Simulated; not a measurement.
# Mn10N4, a composed functional: a self-consistent calculation at fixed positions

Program: an electronic-structure code (development build), plane waves with its own PAW datasets. The cell is a known structure type with other elements put in, at an estimated volume. It was generated, and needn't be a real material.

## Input

Lengths are in Å, energies in eV and positions fractional. Keys for the starting density, mixing and convergence are left out.

```yaml
crystal:
  lattice:
    - [0.0, 4.659235, 0.0]
    - [5.928883, -2.329618, 0.0]
    - [0.695462, 0.0, -5.130929]
  atoms:
    - { symbol: Mn, position: [0.192, 0.198, 0.564] }
    - { symbol: Mn, position: [0.994, 0.802, 0.936] }
    - { symbol: Mn, position: [0.808, 0.802, 0.436] }
    - { symbol: Mn, position: [0.006, 0.198, 0.064] }
    - { symbol: Mn, position: [0.818, 0.444, 0.7] }
    - { symbol: Mn, position: [0.374, 0.556, 0.8] }
    - { symbol: Mn, position: [0.182, 0.556, 0.3] }
    - { symbol: Mn, position: [0.626, 0.444, 0.2] }
    - { symbol: Mn, position: [0.591, 0.0, 0.75] }
    - { symbol: Mn, position: [0.409, 0.0, 0.25] }
    - { symbol: "N", position: [0.4163, 0.2246, 0.9257] }
    - { symbol: "N", position: [0.1917, 0.7754, 0.5743] }
    - { symbol: "N", position: [0.5837, 0.7754, 0.0743] }
    - { symbol: "N", position: [0.8083, 0.2246, 0.4257] }
kpoints:
  mp_grid: { grid: [4, 3, 4], shift: [0.5, 0.0, 0.0] }
magnetization:
  spin_polarized: false
scf:
  occupations: { method: gaussian, width: 0.0174 }
  lower_state_search: "off"
hamiltonian:
  pseudopotentials: { kind: paw }
  xc:
    exchange: { pbe: { weight: 1.0, kappa: 0.563, mu: 0.2175 } }
    correlation: lda
basis:
  ecutwfc: 420
```

## Result

- Free energy: -40764.5165 eV per cell, -2911.7512 eV per atom (its zero depends on the PAW datasets)
- Energy extrapolated to zero smearing: -40764.5149 eV per cell
- Valence electrons: 170
- k-points at the start of the run: 24
- Spin: not polarised

Electrons near each atom are the smooth valence density's integral over a sphere (radii in Å: Mn 1.40, N 1.02). The spheres may overlap, only waves up to 11 Å⁻¹ are summed, and the values aren't ionic charges.

| Atom | Electrons |
|---|---|
| Mn 1 | 14.92 |
| Mn 2 | 14.92 |
| Mn 3 | 14.92 |
| Mn 4 | 14.92 |
| Mn 5 | 15.00 |
| Mn 6 | 15.00 |
| Mn 7 | 15.00 |
| Mn 8 | 15.00 |
| Mn 9 | 15.06 |
| Mn 10 | 15.06 |
| N 11 | 4.93 |
| N 12 | 4.93 |
| N 13 | 4.93 |
| N 14 | 4.93 |

Long-wave Fourier components of the smooth valence density, as its integral over the cell times exp(-iG·r), in electrons:

| h k l | d, Å | Re | Im |
|---|---|---|---|
| 0 1 0 | 5.875 | -3.57 | 0.00 |
| 1 0 0 | 4.331 | 1.58 | 0.00 |
| 1 -1 0 | 4.331 | 1.58 | 0.00 |
| 1 -1 -1 | 3.393 | 6.23 | 0.00 |
| 1 0 1 | 3.393 | -6.23 | 0.00 |
| 1 -1 1 | 3.232 | -1.66 | 0.00 |
| 1 0 -1 | 3.232 | 1.66 | 0.00 |
| 1 1 0 | 2.998 | -8.18 | 0.00 |
| 1 -2 0 | 2.998 | -8.18 | 0.00 |
| 0 2 0 | 2.938 | 7.01 | 0.00 |
| 1 1 1 | 2.713 | 10.9 | 0.00 |
| 1 -2 -1 | 2.713 | -10.9 | 0.00 |
| 0 0 2 | 2.566 | -16.1 | 0.00 |
| 1 -2 1 | 2.480 | -19.8 | 0.00 |

This state isn't known to be the ground state.
